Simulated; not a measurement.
# Cd2C2O6, r2SCAN: a self-consistent calculation at fixed positions

Program: an electronic-structure code (development build), plane waves with its own PAW datasets. The cell is disordered. It was generated, and needn't be a real material.

## Input

Lengths are in Å, energies in eV and positions fractional. Keys for the starting density, mixing and convergence are left out.

```yaml
crystal:
  lattice:
    - [5.614788, 0.499627, -0.240866]
    - [0.460819, 4.126363, -1.243067]
    - [0.104225, -0.587484, 5.205622]
  atoms:
    - { symbol: Cd, position: [0.861566, 0.292214, 0.31785] }
    - { symbol: Cd, position: [0.357556, 0.153763, 0.049999] }
    - { symbol: C, position: [0.0771, 0.682179, 0.02337] }
    - { symbol: C, position: [0.294266, 0.569084, 0.591668] }
    - { symbol: O, position: [0.557409, 0.820378, 0.383434] }
    - { symbol: O, position: [0.564436, 0.252494, 0.677753] }
    - { symbol: O, position: [0.998279, 0.932829, 0.768173] }
    - { symbol: O, position: [0.210356, 0.895181, 0.40163] }
    - { symbol: O, position: [0.662687, 0.601515, 0.996716] }
    - { symbol: O, position: [0.692084, 0.79634, 0.72495] }
kpoints:
  mp_grid: { grid: [3, 5, 4], shift: [0.0, 0.0, 0.5] }
magnetization:
  spin_polarized: false
scf:
  occupations: { method: gaussian, width: 0.0225 }
  lower_state_search: "off"
hamiltonian:
  pseudopotentials: { kind: paw }
  xc: r2scan
basis:
  ecutwfc: 500
```

## Result

- Free energy: -20418.7756 eV per cell, -2041.8776 eV per atom (its zero depends on the PAW datasets)
- Energy extrapolated to zero smearing: -20418.7752 eV per cell
- Valence electrons: 84
- k-points at the start of the run: 30
- Spin: not polarised

Electrons near each atom are the smooth valence density's integral over a sphere (radii in Å: Cd 1.40, C 1.06, O 0.95). The spheres may overlap, only waves up to 11 Å⁻¹ are summed, and the values aren't ionic charges.

| Atom | Electrons |
|---|---|
| Cd 1 | 18.45 |
| Cd 2 | 18.49 |
| C 3 | 3.07 |
| C 4 | 3.03 |
| O 5 | 5.33 |
| O 6 | 5.34 |
| O 7 | 5.33 |
| O 8 | 5.37 |
| O 9 | 5.32 |
| O 10 | 5.33 |

Long-wave Fourier components of the smooth valence density, as its integral over the cell times exp(-iG·r), in electrons:

| h k l | d, Å | Re | Im |
|---|---|---|---|
| 1 0 0 | 5.518 | -5.69 | 3.59 |
| 0 0 1 | 4.819 | 3.96 | -10.4 |
| 0 1 0 | 3.906 | 9.02 | -11.9 |
| 0 1 -1 | 3.863 | 17.7 | -7.39 |
| 1 0 1 | 3.726 | -7.39 | -15.2 |
| 1 1 0 | 3.552 | -3.16 | -11.7 |
| 1 0 -1 | 3.541 | -7.40 | -4.48 |
| 1 1 -1 | 3.438 | 1.41 | 6.02 |
| 1 -1 1 | 2.947 | 16.5 | -0.84 |
| 1 -1 0 | 2.917 | -2.45 | -10.5 |
| 2 0 0 | 2.759 | -4.03 | 10.5 |
| 0 1 1 | 2.580 | -9.88 | -2.93 |
| 0 1 -2 | 2.543 | 3.71 | 1.96 |
| 2 1 0 | 2.510 | 29.1 | 3.00 |

This state isn't known to be the ground state.
